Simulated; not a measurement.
# RuO2, r2SCAN: a self-consistent calculation at fixed positions

Program: an electronic-structure code (development build), plane waves with its own PAW datasets. The system is an isolated atom, molecule or cluster in a periodic box.

## Input

Lengths are in Å, energies in eV and positions fractional. Keys for the starting density, mixing and convergence are left out.

```yaml
crystal:
  lattice:
    - [9.118556, 0.0, 0.0]
    - [0.0, 12.00328, 0.0]
    - [0.0, 0.0, 9.02364]
  atoms:
    - { symbol: Ru, position: [0.497744033, 0.502120382, 0.498230494] }
    - { symbol: O, position: [0.534025839, 0.353987541, 0.470875569] }
    - { symbol: O, position: [0.465974161, 0.646012459, 0.529124431] }
kpoints:
  mp_grid: { grid: [1, 1, 1], shift: [0.0, 0.0, 0.0] }
magnetization:
  spin_polarized: false
scf:
  occupations: { method: gaussian, width: 0.0301 }
  lower_state_search: "off"
hamiltonian:
  pseudopotentials: { kind: paw }
  xc: r2scan
basis:
  ecutwfc: 500
```

## Result

- Free energy: -7020.6077 eV per cell, -2340.2026 eV per atom (its zero depends on the PAW datasets)
- Energy extrapolated to zero smearing: -7020.6077 eV per cell
- Valence electrons: 28
- k-points at the start of the run: 1
- Spin: not polarised

Electrons near each atom are the smooth valence density's integral over a sphere (radii in Å: Ru 1.40, O 0.95). The spheres may overlap, only waves up to 11 Å⁻¹ are summed, and the values aren't ionic charges.

| Atom | Electrons |
|---|---|
| Ru 1 | 15.44 |
| O 2 | 5.51 |
| O 3 | 5.56 |

Long-wave Fourier components of the smooth valence density, as its integral over the cell times exp(-iG·r), in electrons:

| h k l | d, Å | Re | Im |
|---|---|---|---|
| 0 1 0 | 12.003 | -22.3 | 0.17 |
| 1 0 0 | 9.119 | -26.4 | -0.20 |
| 0 0 1 | 9.024 | -26.4 | -0.16 |
| 1 1 0 | 7.261 | 23.1 | 0.03 |
| 1 -1 0 | 7.261 | 19.0 | 0.36 |
| 0 1 1 | 7.213 | 19.3 | -0.01 |
| 0 1 -1 | 7.213 | 22.8 | -0.32 |
| 1 0 1 | 6.414 | 25.3 | 0.34 |
| 1 0 -1 | 6.414 | 24.4 | 0.03 |
| 0 2 0 | 6.002 | 10.4 | -0.34 |
| 1 1 1 | 5.657 | -20.4 | -0.17 |
| 1 1 -1 | 5.657 | -23.1 | 0.13 |
| 1 -1 1 | 5.657 | -19.9 | -0.49 |
| 1 -1 -1 | 5.657 | -16.1 | -0.20 |

This state isn't known to be the ground state.
